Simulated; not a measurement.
# Pd3Cm, PBEsol: a self-consistent calculation at fixed positions

Program: an electronic-structure code (development build), plane waves with its own PAW datasets. The cell is strained, with displaced atoms. It was generated, and needn't be a real material.

## Input

Lengths are in Å, energies in eV and positions fractional. Keys for the starting density, mixing and convergence are left out.

```yaml
crystal:
  lattice:
    - [4.164014, 0.005577, -0.019119]
    - [0.005577, 4.17301, 0.044988]
    - [-0.019119, 0.044988, 4.234261]
  atoms:
    - { symbol: Pd, position: [0.933252, 0.513524, 0.478269] }
    - { symbol: Pd, position: [0.54735, 0.008504, 0.538948] }
    - { symbol: Pd, position: [0.504819, 0.498011, 0.004159] }
    - { symbol: Cm, position: [0.017345, 0.958709, 0.016857] }
kpoints:
  mp_grid: { grid: [4, 4, 4], shift: [0.5, 0.5, 0.0] }
magnetization:
  spin_polarized: false
scf:
  occupations: { method: fermi_dirac, width: 0.0222 }
  lower_state_search: "off"
hamiltonian:
  pseudopotentials: { kind: paw }
  xc: pbesol
basis:
  ecutwfc: 420
```

## Result

- Free energy: -36711.0602 eV per cell, -9177.7650 eV per atom (its zero depends on the PAW datasets)
- Energy extrapolated to zero smearing: -36711.0241 eV per cell
- Valence electrons: 72
- k-points at the start of the run: 32
- Spin: not polarised

Electrons near each atom are the smooth valence density's integral over a sphere (radii in Å: Pd 1.40, Cm 1.40). The spheres may overlap, only waves up to 11 Å⁻¹ are summed, and the values aren't ionic charges.

| Atom | Electrons |
|---|---|
| Pd 1 | 17.33 |
| Pd 2 | 17.30 |
| Pd 3 | 17.28 |
| Cm 4 | 15.59 |

Long-wave Fourier components of the smooth valence density, as its integral over the cell times exp(-iG·r), in electrons:

| h k l | d, Å | Re | Im |
|---|---|---|---|
| 0 0 1 | 4.233 | -1.14 | -0.20 |
| 0 1 0 | 4.172 | -2.04 | 3.53 |
| 1 0 0 | 4.164 | -2.33 | 9.02 |
| 0 1 1 | 3.004 | -1.64 | 5.68 |
| 1 0 -1 | 2.982 | -1.60 | -3.80 |
| 1 0 1 | 2.955 | -2.17 | -13.4 |
| 1 1 0 | 2.951 | -0.83 | 1.44 |
| 1 -1 0 | 2.943 | -0.91 | -6.62 |
| 0 1 -1 | 2.940 | -2.74 | -1.79 |
| 1 -1 -1 | 2.441 | 35.2 | 1.34 |
| 1 1 1 | 2.431 | 33.2 | -1.13 |
| 1 1 -1 | 2.411 | 35.1 | 2.76 |
| 1 -1 1 | 2.392 | 31.4 | -2.76 |
| 0 0 2 | 2.117 | 28.6 | -3.28 |

This state isn't known to be the ground state.
